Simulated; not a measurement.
# Si3Pd3Mn3, PBE: a self-consistent calculation at fixed positions

Program: an electronic-structure code (development build), plane waves with its own PAW datasets. The cell is a known structure type with other elements put in, then strained and with its atoms displaced. It was generated, and needn't be a real material.

## Input

Lengths are in Å, energies in eV and positions fractional. Keys for the starting density, mixing and convergence are left out.

```yaml
crystal:
  lattice:
    - [3.411422, 5.616761, 0.010718]
    - [-3.520296, 5.679619, -0.030581]
    - [0.022252, -0.006179, 3.484442]
  atoms:
    - { symbol: Si, position: [0.329825, 0.338255, 0.991123] }
    - { symbol: Si, position: [0.664839, 0.659596, 0.992713] }
    - { symbol: Si, position: [0.007222, 0.99816, 0.490305] }
    - { symbol: Pd, position: [0.257628, 0.735598, 0.989968] }
    - { symbol: Pd, position: [0.739885, 0.001333, 0.989291] }
    - { symbol: Pd, position: [0.002457, 0.261704, 0.988432] }
    - { symbol: Mn, position: [0.584577, 0.40823, 0.487141] }
    - { symbol: Mn, position: [0.407308, 0.996041, 0.507248] }
    - { symbol: Mn, position: [0.988634, 0.603584, 0.505644] }
kpoints:
  mp_grid: { grid: [3, 3, 5], shift: [0.5, 0.5, 0.5] }
magnetization:
  spin_polarized: false
scf:
  occupations: { method: fermi_dirac }
  lower_state_search: "off"
hamiltonian:
  pseudopotentials: { kind: paw }
  xc: pbe
basis:
  ecutwfc: 420
```

## Result

- Free energy: -34522.5670 eV per cell, -3835.8408 eV per atom (its zero depends on the PAW datasets)
- Energy extrapolated to zero smearing: -34522.2862 eV per cell
- Valence electrons: 111
- k-points at the start of the run: 23
- Spin: not polarised

Electrons near each atom are the smooth valence density's integral over a sphere (radii in Å: Si 1.40, Pd 1.40, Mn 1.40). The spheres may overlap, only waves up to 11 Å⁻¹ are summed, and the values aren't ionic charges.

| Atom | Electrons |
|---|---|
| Si 1 | 3.45 |
| Si 2 | 3.42 |
| Si 3 | 3.69 |
| Pd 4 | 17.47 |
| Pd 5 | 17.43 |
| Pd 6 | 17.46 |
| Mn 7 | 14.27 |
| Mn 8 | 14.23 |
| Mn 9 | 14.25 |

Long-wave Fourier components of the smooth valence density, as its integral over the cell times exp(-iG·r), in electrons:

| h k l | d, Å | Re | Im |
|---|---|---|---|
| 0 1 0 | 5.957 | 4.61 | 1.02 |
| 1 0 0 | 5.859 | 4.74 | -0.06 |
| 1 1 0 | 5.647 | 4.85 | 0.85 |
| 0 0 1 | 3.484 | 6.32 | 2.71 |
| 1 -1 0 | 3.465 | -22.9 | 3.92 |
| 1 2 0 | 3.334 | -24.8 | 3.73 |
| 2 1 0 | 3.283 | -25.0 | -5.70 |
| 0 1 -1 | 3.024 | 14.7 | -2.47 |
| 1 0 1 | 3.006 | 16.1 | 0.91 |
| 0 1 1 | 2.991 | 13.5 | 0.38 |
| 1 0 -1 | 2.983 | 14.8 | -1.77 |
| 0 2 0 | 2.978 | 6.12 | -0.57 |
| 1 1 -1 | 2.970 | 14.5 | 1.36 |
| 1 1 1 | 2.961 | 14.8 | -0.74 |

This state isn't known to be the ground state.
